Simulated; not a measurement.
# Ge4Pd4, PBE0: a self-consistent calculation at fixed positions

Program: an electronic-structure code (development build), plane waves with its own PAW datasets. The cell matches entry 1541126 of the Crystallography Open Database, at 1.028 times its volume per atom.

## Input

Lengths are in Å, energies in eV and positions fractional. Keys for the starting density, mixing and convergence are left out.

```yaml
crystal:
  lattice:
    - [5.835773, 0.0, 0.0]
    - [0.0, 3.513374, 0.0]
    - [0.0, 0.0, 6.317209]
  atoms:
    - { symbol: Ge, position: [0.19, 0.25, 0.575] }
    - { symbol: Ge, position: [0.31, 0.75, 0.075] }
    - { symbol: Ge, position: [0.69, 0.25, 0.925] }
    - { symbol: Ge, position: [0.81, 0.75, 0.425] }
    - { symbol: Pd, position: [0.005, 0.25, 0.188] }
    - { symbol: Pd, position: [0.495, 0.75, 0.688] }
    - { symbol: Pd, position: [0.505, 0.25, 0.312] }
    - { symbol: Pd, position: [0.995, 0.75, 0.812] }
kpoints:
  mp_grid: { grid: [2, 4, 2], shift: [0, 0, 0] }
magnetization:
  spin_polarized: false
scf:
  occupations: { method: fermi_dirac }
hamiltonian:
  pseudopotentials: { kind: paw }
  xc: pbe0
basis:
  ecutwfc: 420
```

## Result

The hybrid ran on the mesh above. Its free energy and density were then corrected to a 3×5×3 mesh, by adding the change that a PBE run showed between the two meshes.

- Free energy: -45086.4565 eV per cell, -5635.8071 eV per atom (its zero depends on the PAW datasets)
- Valence electrons: 128
- k-points at the start of the run: 12
- Spin: not polarised

Electrons near each atom are the smooth valence density's integral over a sphere (radii in Å: Ge 1.40, Pd 1.40). The spheres may overlap, only waves up to 11 Å⁻¹ are summed, and the values aren't ionic charges.

| Atom | Electrons |
|---|---|
| Ge 1 | 12.97 |
| Ge 2 | 12.97 |
| Ge 3 | 12.97 |
| Ge 4 | 12.97 |
| Pd 5 | 17.56 |
| Pd 6 | 17.56 |
| Pd 7 | 17.56 |
| Pd 8 | 17.56 |

Long-wave Fourier components of the smooth valence density, as its integral over the cell times exp(-iG·r), in electrons:

| h k l | d, Å | Re | Im |
|---|---|---|---|
| 1 0 1 | 4.287 | 6.99 | 0.00 |
| 1 0 -1 | 4.287 | 6.99 | 0.00 |
| 0 0 2 | 3.159 | -11.3 | 0.00 |
| 0 1 1 | 3.071 | -26.2 | 0.00 |
| 0 1 -1 | 3.071 | 26.2 | 0.00 |
| 2 0 0 | 2.918 | 17.9 | 0.00 |
| 1 0 2 | 2.778 | -28.5 | 0.00 |
| 1 0 -2 | 2.778 | 28.5 | 0.00 |
| 1 1 1 | 2.717 | 29.5 | 0.00 |
| 1 1 -1 | 2.717 | 29.5 | 0.00 |
| 1 -1 1 | 2.717 | -29.5 | 0.00 |
| 1 -1 -1 | 2.717 | -29.5 | 0.00 |
| 2 0 1 | 2.649 | 8.70 | 0.00 |
| 2 0 -1 | 2.649 | -8.70 | 0.00 |

This state isn't known to be the ground state.
